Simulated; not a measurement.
# CaCoS3, a composed functional: a self-consistent calculation at fixed positions

Program: an electronic-structure code (development build), plane waves with its own PAW datasets. The cell is a known structure type with other elements put in, at an estimated volume. It was generated, and needn't be a real material.

## Input

Lengths are in Å, energies in eV and positions fractional. Keys for the starting density, mixing and convergence are left out.

```yaml
crystal:
  lattice:
    - [4.550519, 0.0, 0.0]
    - [0.0, 4.550519, 0.0]
    - [0.0, 0.0, 4.550519]
  atoms:
    - { symbol: Ca, position: [0.0, 0.0, 0.0], spin: 0.0 }
    - { symbol: Co, position: [0.5, 0.5, 0.5], spin: 3.0 }
    - { symbol: S, position: [0.5, 0.5, 0.0], spin: 0.0 }
    - { symbol: S, position: [0.0, 0.5, 0.5], spin: 0.0 }
    - { symbol: S, position: [0.5, 0.0, 0.5], spin: 0.0 }
kpoints:
  mp_grid: { grid: [4, 4, 4], shift: [0, 0, 0] }
magnetization:
  spin_polarized: true
scf:
  occupations: { method: gaussian, width: 0.2736 }
hamiltonian:
  pseudopotentials: { kind: paw }
  xc:
    exchange: hjs_pbesol
    correlation: pbesol
    exx: { coeff: 0.16, omega: 0.169 }
basis:
  ecutwfc: 420
```

## Result

- Free energy: -9564.9320 eV per cell, -1912.9864 eV per atom (its zero depends on the PAW datasets)
- Energy extrapolated to zero smearing: -9564.8895 eV per cell
- Valence electrons: 45
- k-points at the start of the run: 10
- Spin: collinear
- Total spin moment of the cell: about 1.7 μB

Electrons near each atom are the smooth valence density's integral over a sphere (radii in Å: Ca 1.40, Co 1.39, S 1.32). The spheres may overlap, only waves up to 11 Å⁻¹ are summed, and the values aren't ionic charges. The spin moments are the program's own, from other spheres that don't overlap.

| Atom | Electrons | Spin moment, μB |
|---|---|---|
| Ca 1 | 8.25 | 0.01 |
| Co 2 | 16.98 | 1.82 |
| S 3 | 5.32 | -0.04 |
| S 4 | 5.32 | -0.04 |
| S 5 | 5.32 | -0.04 |

Long-wave Fourier components of the smooth valence density, as its integral over the cell times exp(-iG·r), in electrons:

| h k l | d, Å | Re | Im |
|---|---|---|---|
| 0 0 1 | 4.551 | -11.5 | 0.00 |
| 0 1 0 | 4.551 | -11.5 | 0.00 |
| 1 0 0 | 4.551 | -11.5 | 0.00 |
| 0 1 1 | 3.218 | 15.8 | 0.00 |
| 0 1 -1 | 3.218 | 15.7 | 0.00 |
| 1 0 1 | 3.218 | 15.7 | 0.00 |
| 1 0 -1 | 3.218 | 15.8 | 0.00 |
| 1 1 0 | 3.218 | 15.7 | 0.00 |
| 1 -1 0 | 3.218 | 15.8 | 0.00 |
| 1 1 1 | 2.627 | -0.71 | 0.00 |
| 1 1 -1 | 2.627 | -0.71 | 0.00 |
| 1 -1 1 | 2.627 | -0.71 | 0.00 |
| 1 -1 -1 | 2.627 | -0.72 | 0.00 |
| 0 0 2 | 2.275 | 18.7 | 0.00 |

This state isn't known to be the ground state.
